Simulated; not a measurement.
# Li6P2O8, PBE: a self-consistent calculation at fixed positions

Program: an electronic-structure code (development build), plane waves with its own PAW datasets. The cell is strained, with displaced atoms. It was generated, and needn't be a real material.

## Input

Lengths are in Å, energies in eV and positions fractional. Keys for the starting density, mixing and convergence are left out.

```yaml
crystal:
  lattice:
    - [6.140652, -0.008586, 0.004693]
    - [-0.007357, 5.226251, -0.012606]
    - [0.003726, -0.011682, 4.871105]
  atoms:
    - { symbol: Li, position: [0.27797, 0.328225, 0.959671] }
    - { symbol: Li, position: [0.242214, 0.687755, 0.479092] }
    - { symbol: Li, position: [0.754217, 0.30688, 0.989573] }
    - { symbol: Li, position: [0.734941, 0.705862, 0.490814] }
    - { symbol: Li, position: [0.504877, 0.830937, 0.992983] }
    - { symbol: Li, position: [0.989305, 0.161864, 0.493336] }
    - { symbol: P, position: [0.998451, 0.838451, 0.981672] }
    - { symbol: P, position: [0.509098, 0.212778, 0.484474] }
    - { symbol: O, position: [0.19701, 0.675821, 0.889637] }
    - { symbol: O, position: [0.286, 0.309919, 0.403249] }
    - { symbol: O, position: [0.784771, 0.674498, 0.886407] }
    - { symbol: O, position: [0.724104, 0.300499, 0.369824] }
    - { symbol: O, position: [0.007291, 0.107378, 0.897023] }
    - { symbol: O, position: [0.502793, 0.908814, 0.384573] }
    - { symbol: O, position: [0.490941, 0.18949, 0.829773] }
    - { symbol: O, position: [0.998106, 0.806646, 0.333278] }
kpoints:
  mp_grid: { grid: [3, 4, 4], shift: [0.5, 0.5, 0.5] }
magnetization:
  spin_polarized: false
scf:
  occupations: { method: fermi_dirac }
  lower_state_search: "off"
hamiltonian:
  pseudopotentials: { kind: paw }
  xc: pbe
basis:
  ecutwfc: 420
```

## Result

- Free energy: -7295.4329 eV per cell, -455.9646 eV per atom (its zero depends on the PAW datasets)
- Energy extrapolated to zero smearing: -7295.4329 eV per cell
- Valence electrons: 76
- k-points at the start of the run: 24
- Spin: not polarised

Electrons near each atom are the smooth valence density's integral over a sphere (radii in Å: Li 1.40, P 1.39, O 0.95). The spheres may overlap, only waves up to 11 Å⁻¹ are summed, and the values aren't ionic charges.

| Atom | Electrons |
|---|---|
| Li 1 | 4.40 |
| Li 2 | 3.83 |
| Li 3 | 3.95 |
| Li 4 | 3.85 |
| Li 5 | 3.39 |
| Li 6 | 3.54 |
| P 7 | 8.93 |
| P 8 | 8.92 |
| O 9 | 5.90 |
| O 10 | 5.92 |
| O 11 | 5.83 |
| O 12 | 5.95 |
| O 13 | 5.99 |
| O 14 | 5.84 |
| O 15 | 5.84 |
| O 16 | 5.80 |

Long-wave Fourier components of the smooth valence density, as its integral over the cell times exp(-iG·r), in electrons:

| h k l | d, Å | Re | Im |
|---|---|---|---|
| 1 0 0 | 6.141 | 0.40 | 0.33 |
| 0 1 0 | 5.226 | 5.64 | -0.97 |
| 0 0 1 | 4.871 | 0.20 | 0.01 |
| 1 -1 0 | 3.985 | 0.11 | -8.48 |
| 1 1 0 | 3.974 | -0.43 | 9.63 |
| 1 0 1 | 3.819 | 8.10 | 0.98 |
| 1 0 -1 | 3.813 | 5.26 | -0.59 |
| 0 1 -1 | 3.572 | -1.16 | 5.64 |
| 0 1 1 | 3.555 | -0.34 | 3.24 |
| 1 -1 1 | 3.092 | 2.47 | 1.65 |
| 1 1 -1 | 3.083 | 2.74 | 0.01 |
| 1 -1 -1 | 3.078 | 1.41 | -3.10 |
| 1 1 1 | 3.075 | 2.27 | -1.50 |
| 2 0 0 | 3.070 | 1.41 | -0.12 |

This state isn't known to be the ground state.
